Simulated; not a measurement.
# BaTiO3, a composed functional: a self-consistent calculation at fixed positions

Program: an electronic-structure code (development build), plane waves with its own PAW datasets. The cell matches entry 9014627 of the Crystallography Open Database, at 1.027 times its volume per atom.

## Input

Lengths are in Å, energies in eV and positions fractional. Keys for the starting density, mixing and convergence are left out.

```yaml
crystal:
  lattice:
    - [-4.01669019, 0.0, 0.0]
    - [0.0, -2.86120812, 2.87099607]
    - [0.0, 2.86120812, 2.87099607]
  atoms:
    - { symbol: Ba, position: [0.0, 0.0, 0.0] }
    - { symbol: Ti, position: [0.5, 0.5143, 0.5143], spin: 1.0 }
    - { symbol: O, position: [0.0, 0.489, 0.489] }
    - { symbol: O, position: [0.5, 0.99223, 0.50443] }
    - { symbol: O, position: [0.5, 0.50443, 0.99223] }
kpoints:
  mp_grid: { grid: [3, 3, 3], shift: [0, 0, 0] }
magnetization:
  spin_polarized: true
scf:
  occupations: { method: fermi_dirac }
hamiltonian:
  pseudopotentials: { kind: paw }
  xc:
    exchange: pbe
    correlation: pbe
    exx: { coeff: 0.278, omega: 0.13 }
basis:
  ecutwfc: 420
```

## Result

The hybrid ran on the mesh above. Its free energy and density were then corrected to a 5×5×5 mesh, by adding the change that a PBE run showed between the two meshes.

- Free energy: -10163.9421 eV per cell, -2032.7884 eV per atom (its zero depends on the PAW datasets)
- Valence electrons: 40
- k-points at the start of the run: 8
- Spin: collinear, with every site's spin moment under 0.01 μB

Electrons near each atom are the smooth valence density's integral over a sphere (radii in Å: Ba 1.40, Ti 1.40, O 0.95). The spheres may overlap, only waves up to 11 Å⁻¹ are summed, and the values aren't ionic charges.

| Atom | Electrons |
|---|---|
| Ba 1 | 7.41 |
| Ti 2 | 11.49 |
| O 3 | 5.74 |
| O 4 | 5.74 |
| O 5 | 5.74 |

Long-wave Fourier components of the smooth valence density, as its integral over the cell times exp(-iG·r), in electrons:

| h k l | d, Å | Re | Im |
|---|---|---|---|
| 0 0 1 | 4.053 | -8.44 | 0.83 |
| 0 1 0 | 4.053 | -8.44 | 0.83 |
| 1 0 0 | 4.017 | -8.47 | 0.00 |
| 0 1 1 | 2.871 | 5.38 | -0.83 |
| 0 1 -1 | 2.861 | 5.53 | 0.00 |
| 1 0 1 | 2.853 | 5.46 | -1.27 |
| 1 0 -1 | 2.853 | 5.46 | 1.27 |
| 1 1 0 | 2.853 | 5.46 | -1.27 |
| 1 -1 0 | 2.853 | 5.46 | 1.27 |
| 1 1 1 | 2.336 | 7.35 | 1.71 |
| 1 -1 -1 | 2.336 | 7.35 | -1.71 |
| 1 1 -1 | 2.330 | 7.24 | 0.00 |
| 1 -1 1 | 2.330 | 7.24 | 0.00 |
| 0 0 2 | 2.027 | 15.0 | -0.28 |

This state isn't known to be the ground state.
